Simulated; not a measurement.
# Sm2S2, PBE: a self-consistent calculation at fixed positions

Program: an electronic-structure code (development build), plane waves with its own PAW datasets. The cell matches entry 1538686 of the Crystallography Open Database, at 1.023 times its volume per atom.

## Input

Lengths are in Å, energies in eV and positions fractional. Keys for the starting density, mixing and convergence are left out.

```yaml
crystal:
  lattice:
    - [2.96216441, 2.96216441, 5.92432882]
    - [-2.96216441, 2.96216441, 0.0]
    - [2.96216441, 2.96216441, 0.0]
  atoms:
    - { symbol: Sm, position: [0.0, 0.5, 0.5] }
    - { symbol: Sm, position: [0.5, 0.0, 0.5] }
    - { symbol: S, position: [0.0, 0.0, 0.0] }
    - { symbol: S, position: [0.5, 0.5, 0.0] }
kpoints:
  mp_grid: { grid: [3, 4, 5], shift: [0.0, 0.0, 0.5] }
magnetization:
  spin_polarized: true
scf:
  occupations: { method: gaussian, width: 0.0888 }
hamiltonian:
  pseudopotentials: { kind: paw }
  xc: pbe
basis:
  ecutwfc: 420
```

## Result

- Free energy: -18301.7913 eV per cell, -4575.4478 eV per atom (its zero depends on the PAW datasets)
- Energy extrapolated to zero smearing: -18301.7542 eV per cell
- Valence electrons: 44
- k-points at the start of the run: 24
- Spin: collinear
- Total spin moment of the cell: about 11.9 μB

Electrons near each atom are the smooth valence density's integral over a sphere (radii in Å: Sm 1.40, S 1.32). The spheres may overlap, only waves up to 11 Å⁻¹ are summed, and the values aren't ionic charges. The spin moments are the program's own, from other spheres that don't overlap.

| Atom | Electrons | Spin moment, μB |
|---|---|---|
| Sm 1 | 13.73 | 5.67 |
| Sm 2 | 13.73 | 5.67 |
| S 3 | 5.37 | -0.06 |
| S 4 | 5.37 | -0.06 |

Long-wave Fourier components of the smooth valence density, as its integral over the cell times exp(-iG·r), in electrons:

| h k l | d, Å | Re | Im |
|---|---|---|---|
| 2 0 1 | 3.420 | -13.1 | 0.00 |
| 0 0 1 | 3.420 | -13.1 | 0.00 |
| 1 1 0 | 3.420 | -13.1 | 0.00 |
| 1 -1 0 | 3.420 | -13.1 | 0.00 |
| 1 1 1 | 2.962 | 22.6 | 0.00 |
| 1 -1 1 | 2.962 | 22.6 | 0.00 |
| 2 0 0 | 2.962 | 22.6 | 0.00 |
| 3 -1 1 | 2.095 | 13.2 | 0.00 |
| 0 2 0 | 2.095 | 13.2 | 0.00 |
| 1 1 -1 | 2.095 | 13.2 | 0.00 |
| 1 -1 -1 | 2.095 | 13.2 | 0.00 |
| 2 0 2 | 2.095 | 13.2 | 0.00 |
| 3 1 1 | 2.095 | 13.2 | 0.00 |
| 0 2 1 | 1.786 | -7.72 | 0.00 |

This state isn't known to be the ground state. An open f shell has many self-consistent states, and a run often ends in a higher one.
